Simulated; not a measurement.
# Cr2Ir2O6, a composed functional: a self-consistent calculation at fixed positions

Program: an electronic-structure code (development build), plane waves with its own PAW datasets. The cell is a known structure type with other elements put in, at an estimated volume. It was generated, and needn't be a real material.

## Input

Lengths are in Å, energies in eV and positions fractional. Keys for the starting density, mixing and convergence are left out.

```yaml
crystal:
  lattice:
    - [2.902531, 0.0, 0.0]
    - [1.451266, -4.572452, 0.0]
    - [0.0, 0.0, -6.755328]
  atoms:
    - { symbol: Cr, position: [0.25028, 0.49944, 0.013] }
    - { symbol: Cr, position: [0.74972, 0.50056, 0.513] }
    - { symbol: Ir, position: [0.0002, 0.9996, 0.761] }
    - { symbol: Ir, position: [0.9998, 0.0004, 0.261] }
    - { symbol: O, position: [0.92547, 0.14906, 0.00793] }
    - { symbol: O, position: [0.07453, 0.85094, 0.50793] }
    - { symbol: O, position: [0.62873, 0.74254, 0.80835] }
    - { symbol: O, position: [0.37127, 0.25746, 0.30835] }
    - { symbol: O, position: [0.62505, 0.7499, 0.20729] }
    - { symbol: O, position: [0.37495, 0.2501, 0.70729] }
kpoints:
  mp_grid: { grid: [4, 3, 2], shift: [0, 0, 0] }
magnetization:
  spin_polarized: false
scf:
  occupations: { method: gaussian, width: 0.0143 }
hamiltonian:
  pseudopotentials: { kind: paw }
  xc:
    exchange: hjs_pbesol
    correlation: pbesol
    exx: { coeff: 0.161, omega: 0.272 }
basis:
  ecutwfc: 420
```

## Result

The hybrid ran on the mesh above. Its free energy and density were then corrected to a 6×4×3 mesh, by adding the change that a PBEsol run showed between the two meshes.

- Free energy: -33710.0640 eV per cell, -3371.0064 eV per atom (its zero depends on the PAW datasets)
- Valence electrons: 98
- k-points at the start of the run: 14
- Spin: not polarised

Electrons near each atom are the smooth valence density's integral over a sphere (radii in Å: Cr 1.40, Ir 1.40, O 0.95). The spheres may overlap, only waves up to 11 Å⁻¹ are summed, and the values aren't ionic charges.

| Atom | Electrons |
|---|---|
| Cr 1 | 13.20 |
| Cr 2 | 13.20 |
| Ir 3 | 17.98 |
| Ir 4 | 17.98 |
| O 5 | 6.01 |
| O 6 | 6.01 |
| O 7 | 5.89 |
| O 8 | 5.89 |
| O 9 | 5.91 |
| O 10 | 5.91 |

Long-wave Fourier components of the smooth valence density, as its integral over the cell times exp(-iG·r), in electrons:

| h k l | d, Å | Re | Im |
|---|---|---|---|
| 0 1 0 | 4.572 | 9.19 | 0.00 |
| 0 1 1 | 3.787 | -0.11 | -1.87 |
| 0 1 -1 | 3.787 | 0.11 | -1.87 |
| 0 0 2 | 3.378 | -7.64 | 0.28 |
| 1 0 0 | 2.767 | 13.9 | 0.00 |
| 1 1 0 | 2.767 | 13.9 | 0.00 |
| 0 1 2 | 2.717 | -29.4 | 4.52 |
| 0 1 -2 | 2.717 | -29.4 | -4.52 |
| 1 0 1 | 2.560 | -1.12 | -9.54 |
| 1 0 -1 | 2.560 | 1.12 | -9.54 |
| 1 1 1 | 2.560 | 1.12 | 9.53 |
| 1 1 -1 | 2.560 | -1.12 | 9.53 |
| 0 2 0 | 2.286 | 13.0 | 0.00 |
| 0 2 1 | 2.166 | 0.11 | -6.39 |

This state isn't known to be the ground state.
